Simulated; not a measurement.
# Cs3Re2O8H, a composed functional: a self-consistent calculation at fixed positions

Program: an electronic-structure code (development build), plane waves with its own PAW datasets. The cell is a known structure type with other elements put in, at an estimated volume. It was generated, and needn't be a real material.

## Input

Lengths are in Å, energies in eV and positions fractional. Keys for the starting density, mixing and convergence are left out.

```yaml
crystal:
  lattice:
    - [5.34089924, 3.12929985, 0.0]
    - [5.34089924, -3.12929985, 0.0]
    - [3.15188154, 0.0, -7.65272326]
  atoms:
    - { symbol: Cs, position: [0.0, 0.0, 0.0] }
    - { symbol: Cs, position: [0.19775, 0.19775, 0.39309] }
    - { symbol: Cs, position: [0.80225, 0.80225, 0.60691] }
    - { symbol: Re, position: [0.42695, 0.42695, 0.76459] }
    - { symbol: Re, position: [0.57305, 0.57305, 0.23541] }
    - { symbol: O, position: [0.6984, 0.27338, 0.30997] }
    - { symbol: O, position: [0.72662, 0.3016, 0.69003] }
    - { symbol: O, position: [0.3016, 0.72662, 0.69003] }
    - { symbol: O, position: [0.27338, 0.6984, 0.30997] }
    - { symbol: O, position: [0.39012, 0.39012, 0.97966] }
    - { symbol: O, position: [0.60988, 0.60988, 0.02034] }
    - { symbol: O, position: [0.28684, 0.28684, 0.73664] }
    - { symbol: O, position: [0.71316, 0.71316, 0.26336] }
    - { symbol: H, position: [0.5, 0.5, 0.0] }
kpoints:
  mp_grid: { grid: [4, 4, 3], shift: [0.0, 0.0, 0.0] }
magnetization:
  spin_polarized: false
scf:
  occupations: { method: fermi_dirac }
  lower_state_search: "off"
hamiltonian:
  pseudopotentials: { kind: paw }
  xc: { exchange: { rpw86: 0.85, pbe: 0.15 }, correlation: pbesol }
basis:
  ecutwfc: 420
```

## Result

- Free energy: -43676.4868 eV per cell, -3119.7491 eV per atom (its zero depends on the PAW datasets)
- Energy extrapolated to zero smearing: -43676.3541 eV per cell
- Valence electrons: 106
- k-points at the start of the run: 17
- Spin: not polarised

Electrons near each atom are the smooth valence density's integral over a sphere (radii in Å: Cs 1.40, Re 1.40, O 0.95, H 0.66). The spheres may overlap, only waves up to 11 Å⁻¹ are summed, and the values aren't ionic charges.

| Atom | Electrons |
|---|---|
| Cs 1 | 6.69 |
| Cs 2 | 6.69 |
| Cs 3 | 6.69 |
| Re 4 | 17.56 |
| Re 5 | 17.56 |
| O 6 | 6.01 |
| O 7 | 6.01 |
| O 8 | 6.01 |
| O 9 | 6.01 |
| O 10 | 5.98 |
| O 11 | 5.98 |
| O 12 | 6.01 |
| O 13 | 6.01 |
| H 14 | 0.78 |

Long-wave Fourier components of the smooth valence density, as its integral over the cell times exp(-iG·r), in electrons:

| h k l | d, Å | Re | Im |
|---|---|---|---|
| 0 0 1 | 7.653 | 1.09 | 0.00 |
| 0 1 0 | 5.287 | -28.1 | 0.00 |
| 1 0 0 | 5.287 | -28.1 | 0.00 |
| 1 1 1 | 5.135 | -15.3 | 0.00 |
| 1 1 0 | 4.938 | 25.1 | 0.00 |
| 0 1 1 | 4.835 | 8.37 | 0.00 |
| 1 0 1 | 4.835 | 8.37 | 0.00 |
| 0 1 -1 | 3.986 | -19.9 | 0.00 |
| 1 0 -1 | 3.986 | -19.9 | 0.00 |
| 0 0 2 | 3.826 | -27.4 | 0.00 |
| 1 1 2 | 3.807 | -13.9 | 0.00 |
| 1 1 -1 | 3.575 | 26.3 | 0.00 |
| 0 1 2 | 3.452 | 26.9 | 0.00 |
| 1 0 2 | 3.452 | 26.9 | 0.00 |

This state isn't known to be the ground state.
